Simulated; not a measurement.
# Ge2Au2Y2, r2SCAN: a self-consistent calculation at fixed positions

Program: an electronic-structure code (development build), plane waves with its own PAW datasets. The cell is a known structure type with other elements put in, at an estimated volume, with no exact symmetry. It was generated, and needn't be a real material.

## Input

Lengths are in Å, energies in eV and positions fractional. Keys for the starting density, mixing and convergence are left out.

```yaml
crystal:
  lattice:
    - [2.14722366, 3.76653962, -0.06292733]
    - [-2.19942946, 3.79668084, -0.01493013]
    - [-0.07954526, -0.07449674, 7.40251262]
  atoms:
    - { symbol: Ge, position: [0.315107, 0.341315, 0.813361] }
    - { symbol: Ge, position: [0.66613, 0.618484, 0.361256] }
    - { symbol: Au, position: [0.339376, 0.326738, 0.271365] }
    - { symbol: Au, position: [0.655087, 0.657069, 0.720322] }
    - { symbol: "Y", position: [0.030277, 0.987578, 0.02082] }
    - { symbol: "Y", position: [0.963038, 0.968739, 0.521654] }
kpoints:
  mp_grid: { grid: [5, 5, 3], shift: [0.0, 0.5, 0.0] }
magnetization:
  spin_polarized: false
scf:
  occupations: { method: fermi_dirac, width: 0.0998 }
  lower_state_search: "off"
hamiltonian:
  pseudopotentials: { kind: paw }
  xc: r2scan
basis:
  ecutwfc: 500
```

## Result

- Free energy: -42656.9818 eV per cell, -7109.4970 eV per atom (its zero depends on the PAW datasets)
- Energy extrapolated to zero smearing: -42656.9688 eV per cell
- Valence electrons: 88
- k-points at the start of the run: 38
- Spin: not polarised

Electrons near each atom are the smooth valence density's integral over a sphere (radii in Å: Ge 1.40, Au 1.40, Y 1.40). The spheres may overlap, only waves up to 11 Å⁻¹ are summed, and the values aren't ionic charges.

| Atom | Electrons |
|---|---|
| Ge 1 | 13.18 |
| Ge 2 | 13.35 |
| Au 3 | 18.09 |
| Au 4 | 18.16 |
| Y 5 | 8.77 |
| Y 6 | 9.03 |

Long-wave Fourier components of the smooth valence density, as the integral over the cell of the density times exp(-iG·r), in electrons:

| h k l | d, Å | Re | Im |
|---|---|---|---|
| 0 0 1 | 7.400 | -8.93 | 1.94 |
| 0 1 0 | 3.791 | -15.1 | -0.71 |
| 1 1 0 | 3.781 | -8.23 | -0.35 |
| 1 0 0 | 3.745 | -12.2 | -0.59 |
| 0 0 2 | 3.700 | -22.9 | 13.7 |
| 1 1 -1 | 3.395 | -5.32 | 9.52 |
| 0 1 1 | 3.386 | -3.81 | -9.52 |
| 1 0 -1 | 3.381 | 10.0 | -12.4 |
| 0 1 -1 | 3.362 | 13.4 | -8.71 |
| 1 1 1 | 3.339 | 8.01 | 5.47 |
| 1 0 1 | 3.303 | -1.93 | -12.4 |
| 1 1 -2 | 2.672 | 23.1 | 5.63 |
| 1 0 -2 | 2.671 | 18.8 | 13.8 |
| 0 1 2 | 2.660 | 28.4 | -5.39 |

This state isn't known to be the ground state.
